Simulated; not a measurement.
# Pd2Sb4S8Cl2, PBE: a self-consistent calculation at fixed positions

Program: an electronic-structure code (development build), plane waves with its own PAW datasets. The cell is a slab in vacuum. It was generated, and needn't be a real material.

## Input

Lengths are in Å, energies in eV and positions fractional. Keys for the starting density, mixing and convergence are left out.

```yaml
crystal:
  lattice:
    - [11.158299, 0.0, 0.0]
    - [-4.123739, -8.893288, 0.0]
    - [0.0, 0.0, 20.05061025]
  atoms:
    - { symbol: Pd, position: [0.540918, 0.846485, 0.4474077] }
    - { symbol: Pd, position: [0.489423, 0.10053, 0.57586604] }
    - { symbol: Sb, position: [0.811783, 0.685265, 0.50963636] }
    - { symbol: Sb, position: [0.259654, 0.305262, 0.50564847] }
    - { symbol: Sb, position: [0.118091, 0.633799, 0.56613551] }
    - { symbol: Sb, position: [0.91113, 0.300034, 0.47572782] }
    - { symbol: S, position: [0.173885, 0.512202, 0.4456431] }
    - { symbol: S, position: [0.897576, 0.476064, 0.56901044] }
    - { symbol: S, position: [0.009604, 0.790267, 0.47194073] }
    - { symbol: S, position: [0.030075, 0.1749, 0.53797092] }
    - { symbol: S, position: [0.797421, 0.852241, 0.42392725] }
    - { symbol: S, position: [0.244371, 0.132762, 0.57607275] }
    - { symbol: Cl, position: [0.510492, 0.659935, 0.52247675] }
    - { symbol: Cl, position: [0.579332, 0.276918, 0.48448122] }
    - { symbol: S, position: [0.347225, 0.874639, 0.47206082] }
    - { symbol: S, position: [0.675751, 0.071758, 0.54943389] }
kpoints:
  mp_grid: { grid: [2, 2, 1], shift: [0.0, 0.5, 0.0] }
magnetization:
  spin_polarized: false
scf:
  occupations: { method: fermi_dirac, width: 0.0356 }
  lower_state_search: "off"
hamiltonian:
  pseudopotentials: { kind: paw }
  xc: pbe
efield:
  axis: 3
  dipole_correction: true
  amplitude: -0.21
basis:
  ecutwfc: 420
```

## Result

- Free energy: -49253.9152 eV per cell, -3078.3697 eV per atom (its zero depends on the PAW datasets)
- Energy extrapolated to zero smearing: -49253.9033 eV per cell
- Valence electrons: 158
- k-points at the start of the run: 2
- Spin: not polarised

Electrons near each atom are the smooth valence density's integral over a sphere (radii in Å: Pd 1.40, Sb 1.40, S 1.32, Cl 1.28). The spheres may overlap, only waves up to 11 Å⁻¹ are summed, and the values aren't ionic charges.

| Atom | Electrons |
|---|---|
| Pd 1 | 17.05 |
| Pd 2 | 17.04 |
| Sb 3 | 13.22 |
| Sb 4 | 13.18 |
| Sb 5 | 12.94 |
| Sb 6 | 12.86 |
| S 7 | 5.04 |
| S 8 | 5.39 |
| S 9 | 5.36 |
| S 10 | 5.29 |
| S 11 | 5.12 |
| S 12 | 5.39 |
| Cl 13 | 6.19 |
| Cl 14 | 6.11 |
| S 15 | 5.01 |
| S 16 | 5.09 |

Long-wave Fourier components of the smooth valence density, as its integral over the cell times exp(-iG·r), in electrons:

| h k l | d, Å | Re | Im |
|---|---|---|---|
| 0 0 1 | 20.051 | -148 | 9.52 |
| 1 0 0 | 10.123 | -5.29 | 0.96 |
| 0 0 2 | 10.025 | 122 | -15.7 |
| 1 0 1 | 9.037 | 10.9 | -1.14 |
| 1 0 -1 | 9.037 | -2.17 | -1.63 |
| 0 1 0 | 8.893 | 3.98 | 1.71 |
| 1 -1 0 | 8.752 | -22.0 | 7.38 |
| 0 1 1 | 8.130 | 6.72 | -1.28 |
| 0 1 -1 | 8.130 | -11.6 | -1.63 |
| 1 -1 1 | 8.021 | 31.9 | -15.0 |
| 1 -1 -1 | 8.021 | 6.23 | -0.26 |
| 1 0 2 | 7.123 | -13.0 | 1.67 |
| 1 0 -2 | 7.123 | 9.43 | 3.36 |
| 0 0 3 | 6.684 | -85.4 | 16.6 |

This state isn't known to be the ground state.
